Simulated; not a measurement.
# Ni5Er, PBE: a self-consistent calculation at fixed positions

Program: an electronic-structure code (development build), plane waves with its own PAW datasets. The cell is strained, with displaced atoms. It was generated, and needn't be a real material.

## Input

Lengths are in Å, energies in eV and positions fractional. Keys for the starting density, mixing and convergence are left out.

```yaml
crystal:
  lattice:
    - [4.988339, -0.157127, 0.029201]
    - [-2.630246, 4.380458, -0.022445]
    - [0.023847, -0.007397, 4.081737]
  atoms:
    - { symbol: Ni, position: [0.31673, 0.652875, 0.008257] }
    - { symbol: Ni, position: [0.681246, 0.324723, 0.995483] }
    - { symbol: Er, position: [0.004744, 0.008798, 0.001908] }
    - { symbol: Ni, position: [0.530208, 0.011945, 0.502045] }
    - { symbol: Ni, position: [0.507209, 0.511646, 0.488854] }
    - { symbol: Ni, position: [0.996862, 0.488607, 0.473632] }
kpoints:
  mp_grid: { grid: [4, 4, 5], shift: [0.5, 0.5, 0.0] }
magnetization:
  spin_polarized: false
scf:
  occupations: { method: fermi_dirac }
  lower_state_search: "off"
hamiltonian:
  pseudopotentials: { kind: paw }
  xc: pbe
basis:
  ecutwfc: 420
```

## Result

- Free energy: -41285.7508 eV per cell, -6880.9585 eV per atom (its zero depends on the PAW datasets)
- Energy extrapolated to zero smearing: -41285.3038 eV per cell
- Valence electrons: 112
- k-points at the start of the run: 40
- Spin: not polarised

Electrons near each atom are the smooth valence density's integral over a sphere (radii in Å: Ni 1.38, Er 1.40). The spheres may overlap, only waves up to 11 Å⁻¹ are summed, and the values aren't ionic charges.

| Atom | Electrons |
|---|---|
| Ni 1 | 17.72 |
| Ni 2 | 17.74 |
| Er 3 | 20.00 |
| Ni 4 | 17.75 |
| Ni 5 | 17.68 |
| Ni 6 | 17.85 |

Long-wave Fourier components of the smooth valence density, as its integral over the cell times exp(-iG·r), in electrons:

| h k l | d, Å | Re | Im |
|---|---|---|---|
| 1 -1 0 | 4.432 | -15.7 | 4.66 |
| 0 1 0 | 4.295 | -14.0 | -3.24 |
| 1 0 0 | 4.196 | -10.6 | 3.33 |
| 0 0 1 | 4.082 | 2.07 | -3.98 |
| 1 -1 1 | 3.020 | 13.5 | -0.21 |
| 1 -1 -1 | 2.985 | 11.3 | -2.34 |
| 0 1 -1 | 2.963 | 13.0 | -4.21 |
| 0 1 1 | 2.954 | 14.6 | 2.60 |
| 1 0 1 | 2.938 | 15.6 | -5.40 |
| 1 0 -1 | 2.914 | 17.4 | -2.39 |
| 1 -2 0 | 2.553 | 24.9 | -4.61 |
| 2 -1 0 | 2.490 | 23.9 | -4.53 |
| 1 1 0 | 2.418 | 24.4 | 1.42 |
| 2 -2 0 | 2.216 | 37.0 | -1.50 |

This state isn't known to be the ground state.
